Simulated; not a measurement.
# HfSe2, r2SCAN: a self-consistent calculation at fixed positions

Program: an electronic-structure code (development build), plane waves with its own PAW datasets. The cell is a crystal's, with a point defect. It was generated, and needn't be a real material.

## Input

Lengths are in Å, energies in eV and positions fractional. Keys for the starting density, mixing and convergence are left out.

```yaml
crystal:
  lattice:
    - [1.776484, 3.129005, 0.01953]
    - [-1.830328, 3.160092, -0.01119]
    - [0.05995, 0.009397, 7.03786]
  atoms:
    - { symbol: Hf, position: [0.010091, 0.004534, 0.99824] }
    - { symbol: Se, position: [0.337966, 0.323972, 0.255068] }
    - { symbol: Se, position: [0.657263, 0.672149, 0.747703] }
kpoints:
  mp_grid: { grid: [6, 6, 3], shift: [0.0, 0.0, 0.0] }
magnetization:
  spin_polarized: false
scf:
  occupations: { method: fermi_dirac, width: 0.1016 }
  lower_state_search: "off"
hamiltonian:
  pseudopotentials: { kind: paw }
  xc: r2scan
basis:
  ecutwfc: 500
```

## Result

- Free energy: -26693.4839 eV per cell, -8897.8280 eV per atom (its zero depends on the PAW datasets)
- Energy extrapolated to zero smearing: -26693.4728 eV per cell
- Valence electrons: 58
- k-points at the start of the run: 56
- Spin: not polarised

Electrons near each atom are the smooth valence density's integral over a sphere (radii in Å: Hf 1.40, Se 1.40). The spheres may overlap, only waves up to 11 Å⁻¹ are summed, and the values aren't ionic charges.

| Atom | Electrons |
|---|---|
| Hf 1 | 23.78 |
| Se 2 | 15.07 |
| Se 3 | 15.10 |

Long-wave Fourier components of the smooth valence density, as its integral over the cell times exp(-iG·r), in electrons:

| h k l | d, Å | Re | Im |
|---|---|---|---|
| 0 0 1 | 7.037 | 23.0 | 0.26 |
| 0 0 2 | 3.518 | -4.99 | 0.84 |
| 0 1 0 | 3.152 | 7.53 | -0.64 |
| 1 1 0 | 3.144 | 6.48 | -1.96 |
| 1 0 0 | 3.105 | 5.66 | -1.31 |
| 0 1 -1 | 2.891 | 36.0 | -0.27 |
| 1 1 1 | 2.874 | 35.3 | -1.02 |
| 1 1 -1 | 2.868 | -1.39 | -2.39 |
| 0 1 1 | 2.862 | -1.82 | -0.36 |
| 1 0 1 | 2.858 | -0.86 | -1.00 |
| 1 0 -1 | 2.824 | 34.4 | -0.81 |
| 0 1 -2 | 2.364 | 22.2 | -0.50 |
| 1 1 2 | 2.348 | 22.8 | -0.88 |
| 1 0 2 | 2.347 | 24.6 | -0.63 |

This state isn't known to be the ground state.
